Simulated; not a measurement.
# I6Rb2Pt, Hartree-Fock: a self-consistent calculation at fixed positions

Program: an electronic-structure code (development build), plane waves with its own PAW datasets. The cell is a known structure type with other elements put in, at an estimated volume. It was generated, and needn't be a real material.

## Input

Lengths are in Å, energies in eV and positions fractional. Keys for the starting density, mixing and convergence are left out.

```yaml
crystal:
  lattice:
    - [0.0, 5.647481, 5.647481]
    - [5.647481, 0.0, 5.647481]
    - [5.647481, 5.647481, 0.0]
  atoms:
    - { symbol: I, position: [0.7647, 0.2353, 0.2353] }
    - { symbol: I, position: [0.2353, 0.7647, 0.2353] }
    - { symbol: I, position: [0.2353, 0.7647, 0.7647] }
    - { symbol: I, position: [0.7647, 0.2353, 0.7647] }
    - { symbol: I, position: [0.2353, 0.2353, 0.7647] }
    - { symbol: I, position: [0.7647, 0.7647, 0.2353] }
    - { symbol: Rb, position: [0.25, 0.25, 0.25] }
    - { symbol: Rb, position: [0.75, 0.75, 0.75] }
    - { symbol: Pt, position: [0.0, 0.0, 0.0] }
kpoints:
  mp_grid: { grid: [2, 2, 2], shift: [0, 0, 0] }
magnetization:
  spin_polarized: false
scf:
  occupations: { method: cold, width: 0.0124 }
hamiltonian:
  pseudopotentials: { kind: paw }
  xc: hf
basis:
  ecutwfc: 420
```

## Result

The hybrid ran on the mesh above. Its free energy and density were then corrected to a 3×3×3 mesh, by adding the change that a PBE run showed between the two meshes.

- Free energy: -63555.9593 eV per cell, -7061.7733 eV per atom (its zero depends on the PAW datasets)
- Valence electrons: 138
- k-points at the start of the run: 3
- Spin: not polarised

Electrons near each atom are the smooth valence density's integral over a sphere (radii in Å: I 1.40, Rb 1.40, Pt 1.40). The spheres may overlap, only waves up to 11 Å⁻¹ are summed, and the values aren't ionic charges.

| Atom | Electrons |
|---|---|
| I 1 | 15.13 |
| I 2 | 15.13 |
| I 3 | 15.13 |
| I 4 | 15.13 |
| I 5 | 15.13 |
| I 6 | 15.13 |
| Rb 7 | 7.43 |
| Rb 8 | 7.43 |
| Pt 9 | 16.95 |

Long-wave Fourier components of the smooth valence density, as its integral over the cell times exp(-iG·r), in electrons:

| h k l | d, Å | Re | Im |
|---|---|---|---|
| 0 0 1 | 6.521 | 24.2 | 0.00 |
| 0 1 0 | 6.521 | 24.2 | 0.00 |
| 1 0 0 | 6.521 | 24.2 | 0.00 |
| 1 1 1 | 6.521 | 24.2 | 0.00 |
| 0 1 1 | 5.647 | 30.8 | 0.00 |
| 1 0 1 | 5.647 | 30.8 | 0.00 |
| 1 1 0 | 5.647 | 30.8 | 0.00 |
| 1 1 -1 | 3.406 | 10.0 | 0.00 |
| 1 2 0 | 3.406 | 10.0 | 0.00 |
| 2 1 0 | 3.406 | 10.0 | 0.00 |
| 2 2 1 | 3.406 | 10.0 | 0.00 |
| 0 1 2 | 3.406 | 10.0 | 0.00 |
| 0 2 1 | 3.406 | 10.0 | 0.00 |
| 1 0 2 | 3.406 | 10.0 | 0.00 |

This state isn't known to be the ground state.
